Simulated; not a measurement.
# NbO6GdBa2F, PBE: a self-consistent calculation at fixed positions

Program: an electronic-structure code (development build), plane waves with its own PAW datasets. The cell is a crystal's, with a point defect. It was generated, and needn't be a real material.

## Input

Lengths are in Å, energies in eV and positions fractional. Keys for the starting density, mixing and convergence are left out.

```yaml
crystal:
  lattice:
    - [0.012299, 6.202998, -0.036726]
    - [6.18039, 0.012299, 0.060916]
    - [3.053084, 3.13373, -4.376139]
  atoms:
    - { symbol: Nb, position: [0.490462, 0.501494, 0.021352] }
    - { symbol: O, position: [0.273433, 0.270086, 0.463496] }
    - { symbol: O, position: [0.743522, 0.730051, 0.511146] }
    - { symbol: Gd, position: [0.010873, 0.029451, 0.962691] }
    - { symbol: O, position: [0.292384, 0.23947, 0.99375] }
    - { symbol: O, position: [0.234343, 0.706636, 0.982278] }
    - { symbol: O, position: [0.680625, 0.7583, 0.993248] }
    - { symbol: O, position: [0.711781, 0.294185, 0.99761] }
    - { symbol: Ba, position: [0.762845, 0.245048, 0.487925] }
    - { symbol: Ba, position: [0.259099, 0.744622, 0.475753] }
    - { symbol: F, position: [0.82302, 0.630641, 0.016281] }
kpoints:
  mp_grid: { grid: [4, 4, 4], shift: [0.0, 0.0, 0.0] }
magnetization:
  spin_polarized: false
scf:
  occupations: { method: fermi_dirac }
  lower_state_search: "off"
hamiltonian:
  pseudopotentials: { kind: paw }
  xc: pbe
basis:
  ecutwfc: 420
```

## Result

- Free energy: -29994.0158 eV per cell, -2726.7287 eV per atom (its zero depends on the PAW datasets)
- Energy extrapolated to zero smearing: -29993.5624 eV per cell
- Valence electrons: 94
- k-points at the start of the run: 36
- Spin: not polarised

Electrons near each atom are the smooth valence density's integral over a sphere (radii in Å: Nb 1.40, O 0.95, Gd 1.40, Ba 1.40, F 0.96). The spheres may overlap, only waves up to 11 Å⁻¹ are summed, and the values aren't ionic charges.

| Atom | Electrons |
|---|---|
| Nb 1 | 12.26 |
| O 2 | 5.73 |
| O 3 | 5.58 |
| Gd 4 | 16.03 |
| O 5 | 5.62 |
| O 6 | 5.64 |
| O 7 | 6.43 |
| O 8 | 5.73 |
| Ba 9 | 7.35 |
| Ba 10 | 7.35 |
| F 11 | 7.28 |

Long-wave Fourier components of the smooth valence density, as its integral over the cell times exp(-iG·r), in electrons:

| h k l | d, Å | Re | Im |
|---|---|---|---|
| 0 1 0 | 5.100 | -3.73 | 1.82 |
| 1 0 1 | 5.094 | 2.49 | 7.39 |
| 1 0 0 | 5.037 | 1.92 | 3.38 |
| 0 1 1 | 5.006 | -1.73 | 6.54 |
| 0 0 1 | 4.387 | 27.5 | 0.26 |
| 1 1 1 | 4.387 | 16.3 | -1.60 |
| 1 -1 0 | 4.369 | 23.7 | -3.90 |
| 1 -1 1 | 3.131 | 16.4 | -3.14 |
| 1 1 0 | 3.111 | 10.9 | -2.89 |
| 2 0 1 | 3.101 | 16.2 | 0.09 |
| 1 1 2 | 3.094 | 9.81 | 1.94 |
| 0 2 1 | 3.090 | 16.3 | -6.70 |
| 1 -1 -1 | 3.062 | 17.4 | -5.62 |
| 0 1 -1 | 2.664 | -0.10 | -1.64 |

This state isn't known to be the ground state.
